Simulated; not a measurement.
# La2Hg4, r2SCAN with spin-orbit coupling: a self-consistent calculation at fixed positions

Program: an electronic-structure code (development build), plane waves with its own PAW datasets. The cell is strained, with displaced atoms. It was generated, and needn't be a real material.

## Input

Lengths are in Å, energies in eV and positions fractional. Keys for the starting density, mixing and convergence are left out.

```yaml
crystal:
  lattice:
    - [2.444396, 4.282204, -0.029883]
    - [-2.395456, 4.253949, -0.036386]
    - [0.009549, -0.056179, 7.212987]
  atoms:
    - { symbol: La, position: [0.987452, 0.989661, 0.007597] }
    - { symbol: La, position: [0.04511, 0.997982, 0.50926] }
    - { symbol: Hg, position: [0.351873, 0.353743, 0.254349] }
    - { symbol: Hg, position: [0.325145, 0.305579, 0.708562] }
    - { symbol: Hg, position: [0.68959, 0.6837, 0.254709] }
    - { symbol: Hg, position: [0.710279, 0.647537, 0.781673] }
kpoints:
  mp_grid: { grid: [4, 4, 3], shift: [0.5, 0.5, 0.0] }
magnetization:
  noncollinear: true
  spin_orbit: true
scf:
  occupations: { method: fermi_dirac }
hamiltonian:
  pseudopotentials: { kind: paw_fr }
  xc: r2scan
basis:
  ecutwfc: 500
```

## Result

- Free energy: -67716.3078 eV per cell, -11286.0513 eV per atom (its zero depends on the PAW datasets)
- Energy extrapolated to zero smearing: -67716.2331 eV per cell
- Valence electrons: 102
- k-points at the start of the run: 24
- Spin: spinor wavefunctions, with every site's spin moment under 0.01 μB

Electrons near each atom are the smooth valence density's integral over a sphere (radii in Å: La 1.40, Hg 1.40). The spheres may overlap, only waves up to 11 Å⁻¹ are summed, and the values aren't ionic charges.

| Atom | Electrons |
|---|---|
| La 1 | 8.19 |
| La 2 | 8.22 |
| Hg 3 | 18.77 |
| Hg 4 | 18.80 |
| Hg 5 | 18.76 |
| Hg 6 | 18.78 |

Long-wave Fourier components of the smooth valence density, as its integral over the cell times exp(-iG·r), in electrons:

| h k l | d, Å | Re | Im |
|---|---|---|---|
| 0 0 1 | 7.212 | -2.14 | -0.86 |
| 1 1 0 | 4.268 | -23.4 | 2.35 |
| 1 0 0 | 4.231 | -13.8 | 1.94 |
| 0 1 0 | 4.189 | -18.0 | 0.16 |
| 1 1 -1 | 3.698 | -3.27 | 1.42 |
| 1 0 -1 | 3.658 | 0.92 | 3.76 |
| 1 1 1 | 3.648 | 5.81 | -7.11 |
| 1 0 1 | 3.641 | 2.20 | 12.0 |
| 0 1 -1 | 3.638 | -3.60 | 4.59 |
| 0 1 1 | 3.607 | 3.47 | 7.30 |
| 0 0 2 | 3.606 | -43.8 | -1.07 |
| 1 1 -2 | 2.776 | 23.9 | -2.08 |
| 1 0 -2 | 2.752 | 34.6 | -3.72 |
| 0 1 -2 | 2.747 | 37.2 | 1.86 |

This state isn't known to be the ground state.
